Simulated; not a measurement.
# TeMo, PBE: a self-consistent calculation at fixed positions

Program: an electronic-structure code (development build), plane waves with its own PAW datasets. The system is an isolated atom, molecule or cluster in a periodic box.

## Input

Lengths are in Å, energies in eV and positions fractional. Keys for the starting density, mixing and convergence are left out.

```yaml
crystal:
  lattice:
    - [7.913382, 0.0, 0.0]
    - [0.0, 7.879074, 0.0]
    - [0.0, 0.0, 9.039325]
  atoms:
    - { symbol: Te, position: [0.776838, 0.147193, 0.601987] }
    - { symbol: Mo, position: [0.965971, 0.371407, 0.943227] }
kpoints:
  mp_grid: { grid: [1, 1, 1], shift: [0.0, 0.0, 0.0] }
magnetization:
  spin_polarized: false
scf:
  occupations: { method: fermi_dirac }
  lower_state_search: "off"
hamiltonian:
  pseudopotentials: { kind: paw }
  xc: pbe
basis:
  ecutwfc: 420
```

## Result

- Free energy: -11924.8348 eV per cell, -5962.4174 eV per atom (its zero depends on the PAW datasets)
- Energy extrapolated to zero smearing: -11924.4553 eV per cell
- Valence electrons: 30
- k-points at the start of the run: 1
- Spin: not polarised

Electrons near each atom are the smooth valence density's integral over a sphere (radii in Å: Te 1.40, Mo 1.40). The spheres may overlap, only waves up to 11 Å⁻¹ are summed, and the values aren't ionic charges.

| Atom | Electrons |
|---|---|
| Te 1 | 13.85 |
| Mo 2 | 12.06 |

Long-wave Fourier components of the smooth valence density, as its integral over the cell times exp(-iG·r), in electrons:

| h k l | d, Å | Re | Im |
|---|---|---|---|
| 0 0 1 | 9.039 | -0.18 | 13.6 |
| 1 0 0 | 7.913 | 14.6 | 17.2 |
| 0 1 0 | 7.879 | 0.32 | -20.8 |
| 1 0 1 | 5.954 | -0.33 | -3.06 |
| 1 0 -1 | 5.954 | 17.7 | -13.9 |
| 0 1 1 | 5.939 | -4.43 | 3.05 |
| 0 1 -1 | 5.939 | -23.6 | -1.19 |
| 1 1 0 | 5.583 | 6.15 | -3.59 |
| 1 -1 0 | 5.583 | -18.6 | 16.1 |
| 1 1 1 | 4.750 | -14.3 | -8.30 |
| 1 1 -1 | 4.750 | -13.8 | -17.8 |
| 1 -1 1 | 4.750 | -8.92 | -10.1 |
| 1 -1 -1 | 4.750 | 6.28 | 6.55 |
| 0 0 2 | 4.520 | 11.2 | -4.89 |

This state isn't known to be the ground state.
